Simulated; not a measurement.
# ScK2Br6, a composed functional: a self-consistent calculation at fixed positions

Program: an electronic-structure code (development build), plane waves with its own PAW datasets. The cell is a known structure type with other elements put in, then strained and with its atoms displaced. It was generated, and needn't be a real material.

## Input

Lengths are in Å, energies in eV and positions fractional. Keys for the starting density, mixing and convergence are left out.

```yaml
crystal:
  lattice:
    - [-0.039519, 5.199712, 5.222415]
    - [5.51574, -0.070563, 5.25346]
    - [5.461044, 5.176061, -0.015867]
  atoms:
    - { symbol: Sc, position: [0.02551, 0.982135, 0.005262] }
    - { symbol: K, position: [0.25973, 0.240831, 0.251525] }
    - { symbol: K, position: [0.737639, 0.731086, 0.798262] }
    - { symbol: Br, position: [0.757417, 0.256099, 0.225172] }
    - { symbol: Br, position: [0.223299, 0.77672, 0.234636] }
    - { symbol: Br, position: [0.259478, 0.766509, 0.767707] }
    - { symbol: Br, position: [0.746341, 0.264221, 0.757272] }
    - { symbol: Br, position: [0.256274, 0.21347, 0.775079] }
    - { symbol: Br, position: [0.742764, 0.772894, 0.233989] }
kpoints:
  mp_grid: { grid: [2, 2, 2], shift: [0, 0, 0] }
magnetization:
  spin_polarized: false
scf:
  occupations: { method: fermi_dirac, width: 0.1215 }
hamiltonian:
  pseudopotentials: { kind: paw }
  xc:
    exchange: hjs_pbesol
    correlation: pbesol
    exx: { coeff: 0.171, omega: 0.161 }
basis:
  ecutwfc: 420
```

## Result

The hybrid ran on the mesh above. Its free energy and density were then corrected to a 3×3×3 mesh, by adding the change that a PBEsol run showed between the two meshes.

- Free energy: -21651.8097 eV per cell, -2405.7566 eV per atom (its zero depends on the PAW datasets)
- Valence electrons: 71
- k-points at the start of the run: 8
- Spin: not polarised

Electrons near each atom are the smooth valence density's integral over a sphere (radii in Å: Sc 1.40, K 1.40, Br 1.40). The spheres may overlap, only waves up to 11 Å⁻¹ are summed, and the values aren't ionic charges.

| Atom | Electrons |
|---|---|
| Sc 1 | 9.93 |
| K 2 | 7.77 |
| K 3 | 7.78 |
| Br 4 | 6.03 |
| Br 5 | 6.24 |
| Br 6 | 6.12 |
| Br 7 | 5.98 |
| Br 8 | 6.12 |
| Br 9 | 6.06 |

Long-wave Fourier components of the smooth valence density, as its integral over the cell times exp(-iG·r), in electrons:

| h k l | d, Å | Re | Im |
|---|---|---|---|
| 0 1 0 | 6.204 | 11.7 | 1.00 |
| 1 0 0 | 6.155 | 8.30 | -1.37 |
| 0 0 1 | 6.122 | 15.2 | -0.62 |
| 1 1 1 | 6.095 | 11.8 | -0.90 |
| 0 1 1 | 5.508 | 5.64 | 1.25 |
| 1 1 0 | 5.246 | 5.46 | -3.95 |
| 1 0 1 | 5.222 | 5.32 | -1.46 |
| 1 -1 0 | 3.823 | 11.0 | -5.30 |
| 1 2 1 | 3.804 | 11.6 | 0.38 |
| 1 0 -1 | 3.793 | 10.8 | 1.89 |
| 1 1 2 | 3.757 | 11.1 | -3.00 |
| 0 1 -1 | 3.718 | 11.1 | 3.87 |
| 2 1 1 | 3.685 | 10.9 | -4.43 |
| 0 2 1 | 3.311 | 6.03 | 1.55 |

This state isn't known to be the ground state.
